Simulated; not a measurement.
# KMgF3, a composed functional: a self-consistent calculation at fixed positions

Program: an electronic-structure code (development build), plane waves with its own PAW datasets. The cell is strained, with displaced atoms. It was generated, and needn't be a real material.

## Input

Lengths are in Å, energies in eV and positions fractional. Keys for the starting density, mixing and convergence are left out.

```yaml
crystal:
  lattice:
    - [4.006366, -0.001507, 0.000441]
    - [-0.001507, 4.009011, -0.002083]
    - [0.000441, -0.002083, 4.008509]
  atoms:
    - { symbol: K, position: [0.527044, 0.527336, 0.525517] }
    - { symbol: Mg, position: [0.002472, 0.959306, 0.994071] }
    - { symbol: F, position: [0.464893, 0.004498, 0.021787] }
    - { symbol: F, position: [0.984915, 0.519692, 0.012744] }
    - { symbol: F, position: [0.002353, 0.005603, 0.448038] }
kpoints:
  mp_grid: { grid: [5, 5, 5], shift: [0.0, 0.0, 0.0] }
magnetization:
  spin_polarized: false
scf:
  occupations: { method: fermi_dirac }
  lower_state_search: "off"
hamiltonian:
  pseudopotentials: { kind: paw }
  xc: { exchange: { rpbe: 0.36, rpw86: 0.64 }, correlation: pbe }
basis:
  ecutwfc: 420
```

## Result

- Free energy: -5929.8031 eV per cell, -1185.9606 eV per atom (its zero depends on the PAW datasets)
- Energy extrapolated to zero smearing: -5929.8031 eV per cell
- Valence electrons: 40
- k-points at the start of the run: 63
- Spin: not polarised

Electrons near each atom are the smooth valence density's integral over a sphere (radii in Å: K 1.40, Mg 1.40, F 0.96). The spheres may overlap, only waves up to 11 Å⁻¹ are summed, and the values aren't ionic charges.

| Atom | Electrons |
|---|---|
| K 1 | 7.87 |
| Mg 2 | 10.41 |
| F 3 | 6.77 |
| F 4 | 6.78 |
| F 5 | 6.77 |

Long-wave Fourier components of the smooth valence density, as its integral over the cell times exp(-iG·r), in electrons:

| h k l | d, Å | Re | Im |
|---|---|---|---|
| 0 1 0 | 4.009 | 7.71 | 3.46 |
| 0 0 1 | 4.008 | 8.16 | -2.09 |
| 1 0 0 | 4.006 | 8.04 | 0.05 |
| 0 1 -1 | 2.836 | 6.47 | 4.23 |
| 1 -1 0 | 2.835 | 6.37 | -4.28 |
| 1 0 1 | 2.834 | 6.35 | -3.48 |
| 1 0 -1 | 2.833 | 6.88 | 0.45 |
| 0 1 1 | 2.833 | 6.02 | -0.90 |
| 1 1 0 | 2.833 | 5.94 | -1.10 |
| 1 -1 1 | 2.316 | -11.2 | -3.67 |
| 1 1 -1 | 2.314 | -10.9 | 1.95 |
| 1 -1 -1 | 2.314 | -10.9 | -4.26 |
| 1 1 1 | 2.313 | -11.0 | 2.50 |
| 0 2 0 | 2.005 | 19.8 | 0.34 |

This state isn't known to be the ground state.
